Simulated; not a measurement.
# Bi3Rh3, PBE: a self-consistent calculation at fixed positions

Program: an electronic-structure code (development build), plane waves with its own PAW datasets. The cell is a known structure type with other elements put in, then strained and with its atoms displaced. It was generated, and needn't be a real material.

## Input

Lengths are in Å, energies in eV and positions fractional. Keys for the starting density, mixing and convergence are left out.

```yaml
crystal:
  lattice:
    - [2.732785, 4.883958, -0.090431]
    - [-2.736286, 4.885979, 0.005636]
    - [-0.07951, -0.040519, 4.590678]
  atoms:
    - { symbol: Bi, position: [0.503479, 0.501029, 0.006051] }
    - { symbol: Bi, position: [0.48848, 0.005921, 0.019158] }
    - { symbol: Bi, position: [0.98066, 0.509884, 0.024675] }
    - { symbol: Rh, position: [0.98846, 0.997714, 0.986987] }
    - { symbol: Rh, position: [0.312689, 0.342445, 0.490636] }
    - { symbol: Rh, position: [0.6203, 0.670645, 0.501115] }
kpoints:
  mp_grid: { grid: [4, 4, 4], shift: [0.0, 0.0, 0.0] }
magnetization:
  spin_polarized: false
scf:
  occupations: { method: fermi_dirac }
  lower_state_search: "off"
hamiltonian:
  pseudopotentials: { kind: paw }
  xc: pbe
basis:
  ecutwfc: 420
```

## Result

- Free energy: -56390.8072 eV per cell, -9398.4679 eV per atom (its zero depends on the PAW datasets)
- Energy extrapolated to zero smearing: -56390.7026 eV per cell
- Valence electrons: 96
- k-points at the start of the run: 36
- Spin: not polarised

Electrons near each atom are the smooth valence density's integral over a sphere (radii in Å: Bi 1.40, Rh 1.40). The spheres may overlap, only waves up to 11 Å⁻¹ are summed, and the values aren't ionic charges.

| Atom | Electrons |
|---|---|
| Bi 1 | 13.30 |
| Bi 2 | 13.29 |
| Bi 3 | 13.29 |
| Rh 4 | 16.30 |
| Rh 5 | 16.27 |
| Rh 6 | 16.30 |

Long-wave Fourier components of the smooth valence density, as its integral over the cell times exp(-iG·r), in electrons:

| h k l | d, Å | Re | Im |
|---|---|---|---|
| 1 1 0 | 4.884 | -8.74 | -2.14 |
| 0 1 0 | 4.773 | -11.6 | 1.15 |
| 1 0 0 | 4.768 | -12.8 | -1.51 |
| 0 0 1 | 4.588 | 18.9 | -3.07 |
| 1 1 -1 | 3.374 | 12.1 | -1.81 |
| 1 0 -1 | 3.372 | 16.5 | 3.03 |
| 0 1 1 | 3.344 | 14.3 | 1.87 |
| 1 1 1 | 3.315 | 12.9 | 4.96 |
| 0 1 -1 | 3.272 | 15.3 | -1.98 |
| 1 0 1 | 3.244 | 14.8 | 5.31 |
| 1 2 0 | 2.799 | 22.8 | 3.87 |
| 2 1 0 | 2.796 | 21.3 | 8.85 |
| 1 -1 0 | 2.733 | 22.1 | 3.32 |
| 2 2 0 | 2.442 | 16.0 | -1.51 |

This state isn't known to be the ground state.
